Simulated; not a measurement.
# Si2Se2Hf2, r2SCAN: a self-consistent calculation at fixed positions

Program: an electronic-structure code (development build), plane waves with its own PAW datasets. The cell is a known structure type with other elements put in, at an estimated volume. It was generated, and needn't be a real material.

## Input

Lengths are in Å, energies in eV and positions fractional. Keys for the starting density, mixing and convergence are left out.

```yaml
crystal:
  lattice:
    - [3.658012, 0.0, 0.0]
    - [0.0, 3.658012, 0.0]
    - [0.0, 0.0, 8.438459]
  atoms:
    - { symbol: Si, position: [0.0, 0.0, 0.0] }
    - { symbol: Si, position: [0.5, 0.5, 0.0] }
    - { symbol: Se, position: [0.5, 0.0, 0.6219] }
    - { symbol: Se, position: [0.0, 0.5, 0.3781] }
    - { symbol: Hf, position: [0.5, 0.0, 0.2574] }
    - { symbol: Hf, position: [0.0, 0.5, 0.7426] }
kpoints:
  mp_grid: { grid: [5, 5, 2], shift: [0.0, 0.0, 0.0] }
magnetization:
  spin_polarized: false
scf:
  occupations: { method: fermi_dirac }
  lower_state_search: "off"
hamiltonian:
  pseudopotentials: { kind: paw }
  xc: r2scan
basis:
  ecutwfc: 500
```

## Result

- Free energy: -43706.9328 eV per cell, -7284.4888 eV per atom (its zero depends on the PAW datasets)
- Energy extrapolated to zero smearing: -43706.9014 eV per cell
- Valence electrons: 92
- k-points at the start of the run: 12
- Spin: not polarised

Electrons near each atom are the smooth valence density's integral over a sphere (radii in Å: Si 1.40, Se 1.40, Hf 1.40). The spheres may overlap, only waves up to 11 Å⁻¹ are summed, and the values aren't ionic charges.

| Atom | Electrons |
|---|---|
| Si 1 | 3.49 |
| Si 2 | 3.49 |
| Se 3 | 15.22 |
| Se 4 | 15.22 |
| Hf 5 | 23.92 |
| Hf 6 | 23.92 |

Long-wave Fourier components of the smooth valence density, as its integral over the cell times exp(-iG·r), in electrons:

| h k l | d, Å | Re | Im |
|---|---|---|---|
| 0 0 1 | 8.438 | -17.2 | 0.00 |
| 0 0 2 | 4.219 | -36.0 | 0.00 |
| 0 1 1 | 3.356 | 0.00 | -20.9 |
| 0 1 -1 | 3.356 | 0.00 | 20.9 |
| 1 0 1 | 3.356 | 0.00 | 20.9 |
| 1 0 -1 | 3.356 | 0.00 | -20.9 |
| 0 0 3 | 2.813 | 19.9 | 0.00 |
| 0 1 2 | 2.764 | 0.00 | -17.7 |
| 0 1 -2 | 2.764 | 0.00 | 17.7 |
| 1 0 2 | 2.764 | 0.00 | 17.7 |
| 1 0 -2 | 2.764 | 0.00 | -17.7 |
| 1 1 0 | 2.587 | -49.5 | 0.00 |
| 1 -1 0 | 2.587 | -49.5 | 0.00 |
| 1 1 1 | 2.473 | 16.1 | 0.00 |

This state isn't known to be the ground state.
